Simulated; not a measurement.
# Fe4Yb2, r2SCAN: a self-consistent calculation at fixed positions

Program: an electronic-structure code (development build), plane waves with its own PAW datasets. The cell is strained, with displaced atoms. It was generated, and needn't be a real material.

## Input

Lengths are in Å, energies in eV and positions fractional. Keys for the starting density, mixing and convergence are left out.

```yaml
crystal:
  lattice:
    - [-0.046595, 3.527865, 3.530718]
    - [3.592222, 0.044784, 3.439339]
    - [3.662301, 3.506566, -0.025296]
  atoms:
    - { symbol: Fe, position: [0.60883, 0.629989, 0.6121] }
    - { symbol: Fe, position: [0.131842, 0.629509, 0.607121] }
    - { symbol: Fe, position: [0.64386, 0.62703, 0.130002] }
    - { symbol: Fe, position: [0.617786, 0.133018, 0.632938] }
    - { symbol: Yb, position: [0.017073, 0.015587, 0.989361] }
    - { symbol: Yb, position: [0.241539, 0.251501, 0.258607] }
kpoints:
  mp_grid: { grid: [4, 5, 5], shift: [0.5, 0.5, 0.5] }
magnetization:
  spin_polarized: true
scf:
  occupations: { method: fermi_dirac }
hamiltonian:
  pseudopotentials: { kind: paw }
  xc: r2scan
basis:
  ecutwfc: 500
```

## Result

- Free energy: -45554.0757 eV per cell, -7592.3459 eV per atom (its zero depends on the PAW datasets)
- Energy extrapolated to zero smearing: -45553.9000 eV per cell
- Valence electrons: 112
- k-points at the start of the run: 50
- Spin: collinear
- Total spin moment of the cell: about 9.2 μB

Electrons near each atom are the smooth valence density's integral over a sphere (radii in Å: Fe 1.40, Yb 1.40). The spheres may overlap, only waves up to 11 Å⁻¹ are summed, and the values aren't ionic charges. The spin moments are the program's own, from other spheres that don't overlap.

| Atom | Electrons | Spin moment, μB |
|---|---|---|
| Fe 1 | 15.93 | 2.43 |
| Fe 2 | 15.91 | 2.46 |
| Fe 3 | 15.90 | 2.50 |
| Fe 4 | 15.94 | 2.46 |
| Yb 5 | 22.31 | 0.21 |
| Yb 6 | 22.32 | 0.21 |

Long-wave Fourier components of the smooth valence density, as its integral over the cell times exp(-iG·r), in electrons:

| h k l | d, Å | Re | Im |
|---|---|---|---|
| 1 0 0 | 4.155 | 0.79 | -3.27 |
| 0 0 1 | 4.120 | -2.20 | -0.86 |
| 1 1 1 | 4.085 | -2.60 | 0.89 |
| 0 1 0 | 4.015 | 0.34 | -2.07 |
| 0 1 1 | 3.649 | 3.57 | 0.57 |
| 1 1 0 | 3.496 | -0.17 | -4.31 |
| 1 0 1 | 3.494 | 3.20 | -0.68 |
| 1 0 -1 | 2.567 | 29.4 | 2.71 |
| 1 1 2 | 2.533 | 29.5 | -1.89 |
| 1 -1 0 | 2.515 | 29.0 | 0.24 |
| 2 1 1 | 2.495 | 28.4 | -8.32 |
| 1 2 1 | 2.484 | 28.4 | -5.46 |
| 0 1 -1 | 2.448 | 28.2 | -4.40 |
| 0 1 2 | 2.203 | 24.8 | 28.8 |

This state isn't known to be the ground state.
